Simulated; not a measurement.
# GdGa2EuPd3B, r2SCAN: a self-consistent calculation at fixed positions

Program: an electronic-structure code (development build), plane waves with its own PAW datasets. The cell is a stack of two films. It was generated, and needn't be a real material.

## Input

Lengths are in Å, energies in eV and positions fractional. Keys for the starting density, mixing and convergence are left out.

```yaml
crystal:
  lattice:
    - [4.269328, 0.00682, 0.044691]
    - [0.00675, 4.123895, -0.072991]
    - [0.089215, -0.147212, 8.430282]
  atoms:
    - { symbol: Gd, position: [0.592455, 0.251394, 0.227271] }
    - { symbol: Ga, position: [0.060357, 0.791981, 0.359974] }
    - { symbol: Ga, position: [0.070864, 0.80386, 0.057326] }
    - { symbol: Eu, position: [0.73186, 0.21727, 0.826337] }
    - { symbol: Pd, position: [0.720266, 0.723292, 0.575262] }
    - { symbol: Pd, position: [0.247406, 0.210019, 0.57883] }
    - { symbol: Pd, position: [0.230986, 0.727437, 0.832978] }
    - { symbol: B, position: [0.217968, 0.712818, 0.579152] }
kpoints:
  mp_grid: { grid: [4, 5, 2], shift: [0.5, 0.5, 0.0] }
magnetization:
  spin_polarized: false
scf:
  occupations: { method: gaussian, width: 0.123 }
  lower_state_search: standard
hamiltonian:
  pseudopotentials: { kind: paw }
  xc: r2scan
basis:
  ecutwfc: 500
```

## Result

- Free energy: -46807.2951 eV per cell, -5850.9119 eV per atom (its zero depends on the PAW datasets)
- Energy extrapolated to zero smearing: -46807.2616 eV per cell
- Valence electrons: 118
- k-points at the start of the run: 20
- Spin: not polarised

Electrons near each atom are the smooth valence density's integral over a sphere (radii in Å: Gd 1.40, Ga 1.40, Eu 1.40, Pd 1.40, B 1.15). The spheres may overlap, only waves up to 11 Å⁻¹ are summed, and the values aren't ionic charges.

| Atom | Electrons |
|---|---|
| Gd 1 | 15.82 |
| Ga 2 | 12.50 |
| Ga 3 | 12.79 |
| Eu 4 | 14.79 |
| Pd 5 | 17.63 |
| Pd 6 | 17.64 |
| Pd 7 | 17.86 |
| B 8 | 3.28 |

Long-wave Fourier components of the smooth valence density, as its integral over the cell times exp(-iG·r), in electrons:

| h k l | d, Å | Re | Im |
|---|---|---|---|
| 0 0 1 | 8.425 | -10.8 | 15.4 |
| 1 0 0 | 4.269 | 6.75 | -5.54 |
| 0 0 2 | 4.213 | -3.60 | -3.14 |
| 0 1 0 | 4.122 | 7.35 | 11.5 |
| 1 0 1 | 3.841 | 8.30 | -1.44 |
| 1 0 -1 | 3.776 | -2.02 | 0.24 |
| 0 1 -1 | 3.755 | 4.73 | 3.03 |
| 0 1 1 | 3.652 | -2.59 | -1.63 |
| 1 0 2 | 3.030 | 15.1 | -0.93 |
| 0 1 -2 | 2.999 | 9.19 | 15.9 |
| 1 1 0 | 2.971 | 16.9 | 21.8 |
| 1 0 -2 | 2.967 | 8.81 | -14.8 |
| 1 -1 0 | 2.960 | -7.08 | -27.9 |
| 0 1 2 | 2.896 | -5.34 | 15.3 |

This state isn't known to be the ground state.
